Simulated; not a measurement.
# Se2K2NaO8, r2SCAN: a self-consistent calculation at fixed positions

Program: an electronic-structure code (development build), plane waves with its own PAW datasets. The cell is a crystal's, with a point defect. It was generated, and needn't be a real material.

## Input

Lengths are in Å, energies in eV and positions fractional. Keys for the starting density, mixing and convergence are left out.

```yaml
crystal:
  lattice:
    - [6.141612, -0.060504, -0.187058]
    - [-3.123204, 5.068231, 0.065598]
    - [-0.239191, -0.04124, 7.550531]
  atoms:
    - { symbol: Se, position: [0.324466, 0.678207, 0.247284] }
    - { symbol: Se, position: [0.664926, 0.312016, 0.730961] }
    - { symbol: K, position: [0.637687, 0.343401, 0.15579] }
    - { symbol: K, position: [0.021887, 0.018333, 0.486176] }
    - { symbol: Na, position: [0.008372, 0.985426, 0.001843] }
    - { symbol: O, position: [0.350685, 0.679317, 0.493742] }
    - { symbol: O, position: [0.661152, 0.362462, 0.538202] }
    - { symbol: O, position: [0.198165, 0.399257, 0.181966] }
    - { symbol: O, position: [0.629328, 0.838703, 0.183347] }
    - { symbol: O, position: [0.161144, 0.818299, 0.203548] }
    - { symbol: O, position: [0.370246, 0.159867, 0.770031] }
    - { symbol: O, position: [0.803799, 0.654098, 0.827109] }
    - { symbol: O, position: [0.816831, 0.148737, 0.803026] }
kpoints:
  mp_grid: { grid: [4, 4, 3], shift: [0.0, 0.5, 0.5] }
magnetization:
  spin_polarized: false
scf:
  occupations: { method: gaussian, width: 0.0173 }
  lower_state_search: "off"
hamiltonian:
  pseudopotentials: { kind: paw }
  xc: r2scan
basis:
  ecutwfc: 500
```

## Result

- Free energy: -20070.1226 eV per cell, -1543.8556 eV per atom (its zero depends on the PAW datasets)
- Energy extrapolated to zero smearing: -20070.1205 eV per cell
- Valence electrons: 107
- k-points at the start of the run: 24
- Spin: not polarised

Electrons near each atom are the smooth valence density's integral over a sphere (radii in Å: Se 1.40, K 1.40, Na 1.40, O 0.95). The spheres may overlap, only waves up to 11 Å⁻¹ are summed, and the values aren't ionic charges.

| Atom | Electrons |
|---|---|
| Se 1 | 18.37 |
| Se 2 | 18.43 |
| K 3 | 7.82 |
| K 4 | 7.79 |
| Na 5 | 8.42 |
| O 6 | 5.48 |
| O 7 | 6.05 |
| O 8 | 6.05 |
| O 9 | 5.74 |
| O 10 | 5.83 |
| O 11 | 5.86 |
| O 12 | 5.52 |
| O 13 | 5.63 |

Long-wave Fourier components of the smooth valence density, as its integral over the cell times exp(-iG·r), in electrons:

| h k l | d, Å | Re | Im |
|---|---|---|---|
| 0 0 1 | 7.539 | 3.68 | -5.92 |
| 1 -1 0 | 5.287 | -5.67 | -7.51 |
| 1 0 0 | 5.190 | -7.67 | 4.12 |
| 0 1 0 | 5.037 | -2.06 | -3.47 |
| 1 -1 -1 | 4.428 | -19.9 | -3.38 |
| 1 0 -1 | 4.398 | 36.1 | 2.63 |
| 1 -1 1 | 4.235 | 31.4 | 1.38 |
| 0 1 -1 | 4.212 | -24.5 | -3.44 |
| 0 1 1 | 4.165 | 34.7 | 5.75 |
| 1 0 1 | 4.162 | -22.8 | 3.85 |
| 0 0 2 | 3.770 | -25.5 | -11.7 |
| 1 -1 -2 | 3.140 | 24.0 | -3.62 |
| 1 0 -2 | 3.139 | 18.8 | -8.41 |
| 2 -1 0 | 3.066 | 38.0 | 2.30 |

This state isn't known to be the ground state.
